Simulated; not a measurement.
# Ag2Cr2Se3, PBE: a self-consistent calculation at fixed positions

Program: an electronic-structure code (development build), plane waves with its own PAW datasets. The cell is a crystal's, with a point defect. It was generated, and needn't be a real material.

## Input

Lengths are in Å, energies in eV and positions fractional. Keys for the starting density, mixing and convergence are left out.

```yaml
crystal:
  lattice:
    - [5.452118, 3.166696, -0.007908]
    - [-1.820737, 3.172523, -0.005277]
    - [1.814844, 1.042395, 7.015709]
  atoms:
    - { symbol: Ag, position: [0.342216, 0.524373, 0.443626] }
    - { symbol: Ag, position: [0.851631, 0.997826, 0.446506] }
    - { symbol: Cr, position: [0.998444, 0.989263, 0.003494] }
    - { symbol: Cr, position: [0.487569, 0.504641, 0.009861] }
    - { symbol: Se, position: [0.242396, 0.493541, 0.790028] }
    - { symbol: Se, position: [0.737101, 0.997023, 0.798774] }
    - { symbol: Se, position: [0.283293, 0.006207, 0.164624] }
kpoints:
  mp_grid: { grid: [3, 5, 3], shift: [0.5, 0.5, 0.0] }
magnetization:
  spin_polarized: false
scf:
  occupations: { method: cold, width: 0.0249 }
  lower_state_search: "off"
hamiltonian:
  pseudopotentials: { kind: paw }
  xc: pbe
total_charge: 2
basis:
  ecutwfc: 420
```

## Result

- Free energy: -38359.8411 eV per cell, -5479.9773 eV per atom (its zero depends on the PAW datasets)
- Energy extrapolated to zero smearing: -38359.8411 eV per cell
- Valence electrons: 112
- k-points at the start of the run: 23
- Spin: not polarised

Electrons near each atom are the smooth valence density's integral over a sphere (radii in Å: Ag 1.40, Cr 1.40, Se 1.40). The spheres may overlap, only waves up to 11 Å⁻¹ are summed, and the values aren't ionic charges.

| Atom | Electrons |
|---|---|
| Ag 1 | 17.83 |
| Ag 2 | 17.78 |
| Cr 3 | 12.92 |
| Cr 4 | 13.23 |
| Se 5 | 14.86 |
| Se 6 | 14.87 |
| Se 7 | 15.10 |

Long-wave Fourier components of the smooth valence density, as its integral over the cell times exp(-iG·r), in electrons:

| h k l | d, Å | Re | Im |
|---|---|---|---|
| 0 0 1 | 7.018 | 8.27 | 2.86 |
| 1 0 0 | 6.044 | -2.59 | -15.5 |
| 1 0 1 | 5.403 | -14.4 | -4.22 |
| 1 0 -1 | 4.046 | 8.67 | -8.33 |
| 0 1 0 | 3.658 | 12.2 | 2.64 |
| 0 0 2 | 3.509 | 16.0 | 18.3 |
| 1 0 2 | 3.498 | -8.60 | 8.33 |
| 0 1 -1 | 3.248 | 5.53 | 7.92 |
| 0 1 1 | 3.240 | 6.83 | -10.7 |
| 1 1 0 | 3.137 | 30.6 | 32.7 |
| 1 -1 0 | 3.121 | 29.6 | 33.8 |
| 2 0 1 | 3.117 | 31.0 | -29.8 |
| 1 1 1 | 3.033 | -21.4 | -22.6 |
| 1 -1 1 | 3.025 | -17.5 | -23.6 |

This state isn't known to be the ground state.
